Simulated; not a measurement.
# CuMg7F16, PBE: a self-consistent calculation at fixed positions

Program: an electronic-structure code (development build), plane waves with its own PAW datasets. The cell is a crystal's, with a point defect. It was generated, and needn't be a real material.

## Input

Lengths are in Å, energies in eV and positions fractional. Keys for the starting density, mixing and convergence are left out.

```yaml
crystal:
  lattice:
    - [4.58371157, 4.58371157, 0.0]
    - [-4.58371157, 4.58371157, 0.0]
    - [0.0, 0.0, 6.05049927]
  atoms:
    - { symbol: Cu, position: [0.0, 0.0, 0.0], spin: 1.0 }
    - { symbol: Mg, position: [0.0, 0.0, 0.5] }
    - { symbol: Mg, position: [0.5, 0.5, 0.0] }
    - { symbol: Mg, position: [0.5, 0.5, 0.5] }
    - { symbol: Mg, position: [0.5, 0.0, 0.25] }
    - { symbol: Mg, position: [0.5, 0.0, 0.75] }
    - { symbol: Mg, position: [0.0, 0.5, 0.25] }
    - { symbol: Mg, position: [0.0, 0.5, 0.75] }
    - { symbol: F, position: [0.315419746, 0.0, 0.0] }
    - { symbol: F, position: [0.304, 0.0, 0.5] }
    - { symbol: F, position: [0.804, 0.5, 0.0] }
    - { symbol: F, position: [0.804, 0.5, 0.5] }
    - { symbol: F, position: [0.684580254, 0.0, 0.0] }
    - { symbol: F, position: [0.696, 0.0, 0.5] }
    - { symbol: F, position: [0.196, 0.5, 0.0] }
    - { symbol: F, position: [0.196, 0.5, 0.5] }
    - { symbol: F, position: [0.5, 0.696, 0.25] }
    - { symbol: F, position: [0.5, 0.696, 0.75] }
    - { symbol: F, position: [0.0, 0.20334487, 0.259368457] }
    - { symbol: F, position: [0.0, 0.20334487, 0.740631543] }
    - { symbol: F, position: [0.5, 0.304, 0.25] }
    - { symbol: F, position: [0.5, 0.304, 0.75] }
    - { symbol: F, position: [0.0, 0.79665513, 0.259368457] }
    - { symbol: F, position: [0.0, 0.79665513, 0.740631543] }
kpoints:
  mp_grid: { grid: [3, 3, 3], shift: [0.5, 0.5, 0.0] }
magnetization:
  spin_polarized: true
scf:
  occupations: { method: fermi_dirac, width: 0.0733 }
hamiltonian:
  pseudopotentials: { kind: paw }
  xc: pbe
basis:
  ecutwfc: 420
```

## Result

- Free energy: -33058.8543 eV per cell, -1377.4523 eV per atom (its zero depends on the PAW datasets)
- Energy extrapolated to zero smearing: -33058.8119 eV per cell
- Valence electrons: 201
- k-points at the start of the run: 8
- Spin: collinear

Electrons near each atom are the smooth valence density's integral over a sphere (radii in Å: Cu 1.40, Mg 1.40, F 0.96). The spheres may overlap, only waves up to 11 Å⁻¹ are summed, and the values aren't ionic charges. The spin moments are the program's own, from other spheres that don't overlap.

| Atom | Electrons | Spin moment, μB |
|---|---|---|
| Cu 1 | 18.55 | 0.75 |
| Mg 2 | 10.09 | 0.00 |
| Mg 3 | 10.02 | 0.00 |
| Mg 4 | 10.03 | 0.00 |
| Mg 5 | 10.16 | 0.00 |
| Mg 6 | 10.16 | 0.00 |
| Mg 7 | 10.16 | 0.00 |
| Mg 8 | 10.16 | 0.00 |
| F 9 | 6.78 | 0.04 |
| F 10 | 6.79 | 0.00 |
| F 11 | 6.79 | 0.00 |
| F 12 | 6.79 | 0.00 |
| F 13 | 6.78 | 0.04 |
| F 14 | 6.79 | 0.00 |
| F 15 | 6.79 | 0.00 |
| F 16 | 6.79 | 0.00 |
| F 17 | 6.79 | 0.00 |
| F 18 | 6.79 | 0.00 |
| F 19 | 6.77 | 0.04 |
| F 20 | 6.77 | 0.04 |
| F 21 | 6.79 | 0.00 |
| F 22 | 6.79 | 0.00 |
| F 23 | 6.77 | 0.04 |
| F 24 | 6.77 | 0.04 |

Long-wave Fourier components of the smooth valence density, as its integral over the cell times exp(-iG·r), in electrons:

| h k l | d, Å | Re | Im |
|---|---|---|---|
| 0 1 0 | 6.482 | 7.40 | 0.00 |
| 1 0 0 | 6.482 | 7.70 | 0.00 |
| 0 0 1 | 6.051 | 6.99 | 0.00 |
| 1 1 0 | 4.584 | 6.27 | 0.00 |
| 1 -1 0 | 4.584 | 6.27 | 0.00 |
| 0 1 1 | 4.423 | 7.75 | 0.00 |
| 0 1 -1 | 4.423 | 7.75 | 0.00 |
| 1 0 1 | 4.423 | 5.88 | 0.00 |
| 1 0 -1 | 4.423 | 5.88 | 0.00 |
| 1 1 1 | 3.654 | 6.64 | 0.00 |
| 1 1 -1 | 3.654 | 6.64 | 0.00 |
| 1 -1 1 | 3.654 | 6.64 | 0.00 |
| 1 -1 -1 | 3.654 | 6.64 | 0.00 |
| 0 2 0 | 3.241 | 74.8 | 0.00 |

This state isn't known to be the ground state.
